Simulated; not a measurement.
# La4Co2O8, PBE: a self-consistent calculation at fixed positions

Program: an electronic-structure code (development build), plane waves with its own PAW datasets. The cell is a slab in vacuum. It was generated, and needn't be a real material.

## Input

Lengths are in Å, energies in eV and positions fractional. Keys for the starting density, mixing and convergence are left out.

```yaml
crystal:
  lattice:
    - [5.563533, 0.0, 0.0]
    - [0.123801, -6.957503, 0.0]
    - [0.0, 0.0, 21.18037961]
  atoms:
    - { symbol: La, position: [0.035682, 0.634898, 0.45379305] }
    - { symbol: La, position: [0.506335, 0.469194, 0.57198909] }
    - { symbol: La, position: [0.477523, 0.22601, 0.40131481] }
    - { symbol: La, position: [0.986072, 0.115729, 0.50781544] }
    - { symbol: Co, position: [0.015905, 0.725979, 0.59868519] }
    - { symbol: Co, position: [0.511236, 0.869334, 0.48724832] }
    - { symbol: O, position: [0.727129, 0.825475, 0.54726865] }
    - { symbol: O, position: [0.263744, 0.784918, 0.55003975] }
    - { symbol: O, position: [0.194347, 0.89547, 0.43034716] }
    - { symbol: O, position: [0.747611, 0.947625, 0.42946992] }
    - { symbol: O, position: [0.982135, 0.283628, 0.40717921] }
    - { symbol: O, position: [0.462714, 0.166792, 0.51668799] }
    - { symbol: O, position: [0.494743, 0.560916, 0.44280795] }
    - { symbol: O, position: [0.996798, 0.4346, 0.5602845] }
kpoints:
  mp_grid: { grid: [3, 3, 1], shift: [0.0, 0.5, 0.0] }
magnetization:
  spin_polarized: false
scf:
  occupations: { method: cold, width: 0.1577 }
  lower_state_search: "off"
hamiltonian:
  pseudopotentials: { kind: paw }
  xc: pbe
efield:
  axis: 3
  dipole_correction: true
  amplitude: -0.207
basis:
  ecutwfc: 420
```

## Result

- Free energy: -39799.8726 eV per cell, -2842.8480 eV per atom (its zero depends on the PAW datasets)
- Energy extrapolated to zero smearing: -39799.8733 eV per cell
- Valence electrons: 126
- k-points at the start of the run: 5
- Spin: not polarised

Electrons near each atom are the smooth valence density's integral over a sphere (radii in Å: La 1.40, Co 1.39, O 0.95). The spheres may overlap, only waves up to 11 Å⁻¹ are summed, and the values aren't ionic charges.

| Atom | Electrons |
|---|---|
| La 1 | 8.34 |
| La 2 | 8.10 |
| La 3 | 8.12 |
| La 4 | 8.23 |
| Co 5 | 16.80 |
| Co 6 | 17.33 |
| O 7 | 5.64 |
| O 8 | 5.67 |
| O 9 | 5.67 |
| O 10 | 5.61 |
| O 11 | 5.53 |
| O 12 | 5.59 |
| O 13 | 5.51 |
| O 14 | 5.55 |

Long-wave Fourier components of the smooth valence density, as the integral over the cell of the density times exp(-iG·r), in electrons:

| h k l | d, Å | Re | Im |
|---|---|---|---|
| 0 0 1 | 21.180 | -114 | 0.36 |
| 0 0 2 | 10.590 | 83.5 | -0.40 |
| 0 0 3 | 7.060 | -44.4 | 0.04 |
| 0 1 0 | 6.957 | 7.01 | 23.4 |
| 0 1 1 | 6.610 | -20.2 | -28.6 |
| 0 1 -1 | 6.610 | 4.15 | -14.8 |
| 0 1 2 | 5.815 | 28.9 | 28.6 |
| 0 1 -2 | 5.815 | -7.69 | 5.58 |
| 1 0 0 | 5.563 | 1.13 | -2.77 |
| 1 0 1 | 5.380 | 1.54 | 10.8 |
| 1 0 -1 | 5.380 | 0.61 | -6.18 |
| 0 0 4 | 5.295 | 8.98 | 0.73 |
| 0 1 3 | 4.956 | -29.2 | -23.1 |
| 0 1 -3 | 4.956 | 1.79 | 1.97 |

This state isn't known to be the ground state. Spin polarisation was switched off, and a magnetic state may lie much lower.
